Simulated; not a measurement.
# Ce4Pd4Cd2, PBE +U: a self-consistent calculation at fixed positions

Program: an electronic-structure code (development build), plane waves with its own PAW datasets. The cell is a known structure type with other elements put in, at an estimated volume. It was generated, and needn't be a real material.

## Input

Lengths are in Å, energies in eV and positions fractional. Keys for the starting density, mixing and convergence are left out.

```yaml
crystal:
  lattice:
    - [7.75482252, 0.0, 0.0]
    - [0.0, 7.75482252, 0.0]
    - [0.0, 0.0, 3.79026872]
  atoms:
    - { symbol: Ce, position: [0.1773, 0.6773, 0.5], spin: 1.0 }
    - { symbol: Ce, position: [0.3227, 0.1773, 0.5], spin: -1.0 }
    - { symbol: Ce, position: [0.8227, 0.3227, 0.5], spin: 1.0 }
    - { symbol: Ce, position: [0.6773, 0.8227, 0.5], spin: -1.0 }
    - { symbol: Pd, position: [0.376, 0.876, 0.0], spin: 1.0 }
    - { symbol: Pd, position: [0.124, 0.376, 0.0], spin: -1.0 }
    - { symbol: Pd, position: [0.624, 0.124, 0.0], spin: 1.0 }
    - { symbol: Pd, position: [0.876, 0.624, 0.0], spin: -1.0 }
    - { symbol: Cd, position: [0.0, 0.0, 0.0] }
    - { symbol: Cd, position: [0.5, 0.5, 0.0] }
kpoints:
  mp_grid: { grid: [3, 3, 5], shift: [0.0, 0.0, 0.0] }
magnetization:
  spin_polarized: true
scf:
  occupations: { method: fermi_dirac }
hamiltonian:
  pseudopotentials: { kind: paw }
  xc: pbe
  hubbard:
    projectors: all-electron-ortho-atomic
    sites:
      - { species: Ce, l: f, u_eff: 4.16 }
      - { species: Pd, l: d, u_eff: 1.65 }
basis:
  ecutwfc: 420
```

## Result

- Free energy: -70704.6866 eV per cell, -7070.4687 eV per atom (its zero depends on the PAW datasets)
- Energy extrapolated to zero smearing: -70704.5896 eV per cell
- Valence electrons: 160
- k-points at the start of the run: 23 (the crystal's symmetry wasn't imposed)
- Spin: collinear
- Total spin moment of the cell: about 0.0 μB

Electrons near each atom are the smooth valence density's integral over a sphere (radii in Å: Ce 1.40, Pd 1.40, Cd 1.40). The spheres may overlap, only waves up to 11 Å⁻¹ are summed, and the values aren't ionic charges. The spin moments are the program's own, from other spheres that don't overlap.

| Atom | Electrons | Spin moment, μB |
|---|---|---|
| Ce 1 | 9.38 | 0.98 |
| Ce 2 | 9.38 | -0.98 |
| Ce 3 | 9.38 | 0.98 |
| Ce 4 | 9.38 | -0.98 |
| Pd 5 | 17.46 | 0.00 |
| Pd 6 | 17.46 | 0.00 |
| Pd 7 | 17.46 | 0.00 |
| Pd 8 | 17.46 | 0.00 |
| Cd 9 | 18.79 | 0.00 |
| Cd 10 | 18.79 | 0.00 |

Long-wave Fourier components of the smooth valence density, as its integral over the cell times exp(-iG·r), in electrons:

| h k l | d, Å | Re | Im |
|---|---|---|---|
| 1 1 0 | 5.484 | -3.52 | 0.00 |
| 1 -1 0 | 5.484 | -3.52 | 0.00 |
| 0 2 0 | 3.877 | 15.9 | 0.00 |
| 2 0 0 | 3.877 | 15.9 | 0.00 |
| 0 0 1 | 3.790 | 60.1 | 0.00 |
| 1 2 0 | 3.468 | 20.3 | 0.00 |
| 1 -2 0 | 3.468 | -20.3 | 0.00 |
| 2 1 0 | 3.468 | -20.3 | 0.00 |
| 2 -1 0 | 3.468 | 20.3 | 0.00 |
| 1 1 1 | 3.118 | 7.03 | 0.00 |
| 1 1 -1 | 3.118 | 7.04 | 0.00 |
| 1 -1 1 | 3.118 | 7.04 | 0.00 |
| 1 -1 -1 | 3.118 | 7.03 | 0.00 |
| 2 2 0 | 2.742 | 31.0 | 0.00 |

This state isn't known to be the ground state. An open f shell has many self-consistent states, and a run often ends in a higher one.
